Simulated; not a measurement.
# BaTiO3, r2SCAN0: a self-consistent calculation at fixed positions

Program: an electronic-structure code (development build), plane waves with its own PAW datasets. The cell matches entry 2100858 of the Crystallography Open Database, at 0.983 times its volume per atom.

## Input

Lengths are in Å, energies in eV and positions fractional. Keys for the starting density, mixing and convergence are left out.

```yaml
crystal:
  lattice:
    - [3.977102, 0.0, 0.0]
    - [0.0, 3.977102, 0.0]
    - [0.0, 0.0, 3.995198]
  atoms:
    - { symbol: Ba, position: [0.0, 0.0, 0.0] }
    - { symbol: Ti, position: [0.5, 0.5, 0.482] }
    - { symbol: O, position: [0.5, 0.5, 0.016] }
    - { symbol: O, position: [0.5, 0.0, 0.515] }
    - { symbol: O, position: [0.0, 0.5, 0.515] }
kpoints:
  mp_grid: { grid: [3, 3, 3], shift: [0, 0, 0] }
magnetization:
  spin_polarized: false
scf:
  occupations: { method: fermi_dirac, width: 0.0319 }
hamiltonian:
  pseudopotentials: { kind: paw }
  xc: r2scan0
basis:
  ecutwfc: 500
```

## Result

The hybrid ran on the mesh above. Its free energy and density were then corrected to a 5×5×5 mesh, by adding the change that an r2SCAN run showed between the two meshes.

- Free energy: -10181.4311 eV per cell, -2036.2862 eV per atom (its zero depends on the PAW datasets)
- Valence electrons: 40
- k-points at the start of the run: 6
- Spin: not polarised

Electrons near each atom are the smooth valence density's integral over a sphere (radii in Å: Ba 1.40, Ti 1.40, O 0.95). The spheres may overlap, only waves up to 11 Å⁻¹ are summed, and the values aren't ionic charges.

| Atom | Electrons |
|---|---|
| Ba 1 | 7.43 |
| Ti 2 | 11.71 |
| O 3 | 5.79 |
| O 4 | 5.78 |
| O 5 | 5.78 |

Long-wave Fourier components of the smooth valence density, as its integral over the cell times exp(-iG·r), in electrons:

| h k l | d, Å | Re | Im |
|---|---|---|---|
| 0 0 1 | 3.995 | -8.42 | -0.53 |
| 0 1 0 | 3.977 | -8.47 | 0.00 |
| 1 0 0 | 3.977 | -8.47 | 0.00 |
| 0 1 1 | 2.819 | 5.33 | 1.23 |
| 0 1 -1 | 2.819 | 5.33 | -1.23 |
| 1 0 1 | 2.819 | 5.33 | 1.23 |
| 1 0 -1 | 2.819 | 5.33 | -1.23 |
| 1 1 0 | 2.812 | 5.33 | 0.00 |
| 1 -1 0 | 2.812 | 5.33 | 0.00 |
| 1 1 1 | 2.300 | 7.14 | -1.71 |
| 1 1 -1 | 2.300 | 7.14 | 1.71 |
| 1 -1 1 | 2.300 | 7.14 | -1.71 |
| 1 -1 -1 | 2.300 | 7.14 | 1.71 |
| 0 0 2 | 1.998 | 14.5 | -0.74 |

This state isn't known to be the ground state.
